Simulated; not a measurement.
# Mg3Ge2, r2SCAN with spin-orbit coupling: a self-consistent calculation at fixed positions

Program: an electronic-structure code (development build), plane waves with its own PAW datasets. The cell is a known structure type with other elements put in, then strained and with its atoms displaced. It was generated, and needn't be a real material.

## Input

Lengths are in Å, energies in eV and positions fractional. Keys for the starting density, mixing and convergence are left out.

```yaml
crystal:
  lattice:
    - [2.014172, 3.462553, -0.00254]
    - [-2.014033, 3.462473, -0.002847]
    - [0.000485, -0.004915, 6.357804]
  atoms:
    - { symbol: Mg, position: [0.942534, 0.953508, 0.968446] }
    - { symbol: Ge, position: [0.300075, 0.341942, 0.259624] }
    - { symbol: Ge, position: [0.688129, 0.605908, 0.765092] }
    - { symbol: Mg, position: [0.358899, 0.337878, 0.611667] }
    - { symbol: Mg, position: [0.604652, 0.662617, 0.369743] }
kpoints:
  mp_grid: { grid: [5, 5, 3], shift: [0.0, 0.0, 0.0] }
magnetization:
  noncollinear: true
  spin_orbit: true
scf:
  occupations: { method: fermi_dirac }
hamiltonian:
  pseudopotentials: { kind: paw_fr }
  xc: r2scan
basis:
  ecutwfc: 500
```

## Result

- Free energy: -14377.0995 eV per cell, -2875.4199 eV per atom (its zero depends on the PAW datasets)
- Energy extrapolated to zero smearing: -14377.0588 eV per cell
- Valence electrons: 58
- k-points at the start of the run: 38
- Spin: spinor wavefunctions, with every site's spin moment under 0.01 μB

Electrons near each atom are the smooth valence density's integral over a sphere (radii in Å: Mg 1.40, Ge 1.40). The spheres may overlap, only waves up to 11 Å⁻¹ are summed, and the values aren't ionic charges.

| Atom | Electrons |
|---|---|
| Mg 1 | 8.97 |
| Ge 2 | 13.26 |
| Ge 3 | 13.26 |
| Mg 4 | 9.54 |
| Mg 5 | 9.50 |

Long-wave Fourier components of the smooth valence density, as its integral over the cell times exp(-iG·r), in electrons:

| h k l | d, Å | Re | Im |
|---|---|---|---|
| 0 0 1 | 6.358 | -3.82 | 0.97 |
| 1 0 0 | 3.482 | -11.0 | 1.16 |
| 0 1 0 | 3.482 | -14.8 | -0.15 |
| 1 1 0 | 3.462 | -6.80 | 2.29 |
| 0 0 2 | 3.179 | -12.5 | 6.08 |
| 0 1 -1 | 3.055 | 18.0 | 4.30 |
| 1 0 -1 | 3.055 | 25.9 | 3.30 |
| 1 0 1 | 3.053 | 1.55 | 7.04 |
| 0 1 1 | 3.053 | 5.41 | 2.89 |
| 1 1 -1 | 3.043 | 1.28 | -1.06 |
| 1 1 1 | 3.039 | 14.6 | 6.24 |
| 0 1 -2 | 2.349 | 27.4 | 1.68 |
| 1 0 -2 | 2.348 | 20.6 | 0.91 |
| 1 0 2 | 2.347 | 0.68 | 1.58 |

This state isn't known to be the ground state.
